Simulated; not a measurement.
# O6Ba2MoCo, r2SCAN: a self-consistent calculation at fixed positions

Program: an electronic-structure code (development build), plane waves with its own PAW datasets. The cell is strained, with displaced atoms. It was generated, and needn't be a real material.

## Input

Lengths are in Å, energies in eV and positions fractional. Keys for the starting density, mixing and convergence are left out.

```yaml
crystal:
  lattice:
    - [-0.000284, 4.134612, 4.116669]
    - [4.090764, -0.007421, 4.123805]
    - [4.07521, 4.126194, 0.008134]
  atoms:
    - { symbol: O, position: [0.709132, 0.259114, 0.28204] }
    - { symbol: O, position: [0.255487, 0.744355, 0.290437] }
    - { symbol: O, position: [0.262513, 0.751361, 0.723727] }
    - { symbol: O, position: [0.748588, 0.269775, 0.737654] }
    - { symbol: O, position: [0.27475, 0.249972, 0.768387] }
    - { symbol: O, position: [0.748168, 0.767071, 0.239325] }
    - { symbol: Ba, position: [0.212178, 0.269443, 0.272088] }
    - { symbol: Ba, position: [0.761635, 0.735552, 0.734014] }
    - { symbol: Mo, position: [0.502276, 0.476562, 0.492482] }
    - { symbol: Co, position: [0.003036, 0.99424, 0.99796] }
kpoints:
  mp_grid: { grid: [4, 4, 4], shift: [0.0, 0.0, 0.5] }
magnetization:
  spin_polarized: false
scf:
  occupations: { method: methfessel_paxton, width: 0.044 }
  lower_state_search: "off"
hamiltonian:
  pseudopotentials: { kind: paw }
  xc: r2scan
basis:
  ecutwfc: 500
```

## Result

- Free energy: -25446.3240 eV per cell, -2544.6324 eV per atom (its zero depends on the PAW datasets)
- Energy extrapolated to zero smearing: -25446.3234 eV per cell
- Valence electrons: 87
- k-points at the start of the run: 32
- Spin: not polarised

Electrons near each atom are the smooth valence density's integral over a sphere (radii in Å: O 0.95, Ba 1.40, Mo 1.40, Co 1.39). The spheres may overlap, only waves up to 11 Å⁻¹ are summed, and the values aren't ionic charges.

| Atom | Electrons |
|---|---|
| O 1 | 5.81 |
| O 2 | 5.72 |
| O 3 | 5.66 |
| O 4 | 5.67 |
| O 5 | 5.72 |
| O 6 | 5.65 |
| Ba 7 | 7.38 |
| Ba 8 | 7.37 |
| Mo 9 | 13.66 |
| Co 10 | 16.40 |

Long-wave Fourier components of the smooth valence density, as the integral over the cell of the density times exp(-iG·r), in electrons:

| h k l | d, Å | Re | Im |
|---|---|---|---|
| 0 1 0 | 4.759 | 2.52 | -0.80 |
| 1 0 0 | 4.747 | 3.23 | -0.08 |
| 1 1 1 | 4.747 | 2.43 | -0.78 |
| 0 0 1 | 4.734 | 0.04 | 0.00 |
| 1 0 1 | 4.134 | 23.4 | 0.35 |
| 1 1 0 | 4.116 | 23.3 | 2.11 |
| 0 1 1 | 4.083 | 23.6 | 1.24 |
| 2 1 1 | 2.917 | 17.4 | 6.63 |
| 0 1 -1 | 2.917 | 17.3 | 0.81 |
| 1 -1 0 | 2.911 | 16.9 | -2.75 |
| 1 2 1 | 2.904 | 16.6 | 3.47 |
| 1 1 2 | 2.900 | 17.2 | 2.66 |
| 1 0 -1 | 2.893 | 17.2 | -0.01 |
| 1 -1 1 | 2.493 | 9.66 | 0.07 |

This state isn't known to be the ground state. Spin polarisation was switched off, and a magnetic state may lie much lower.
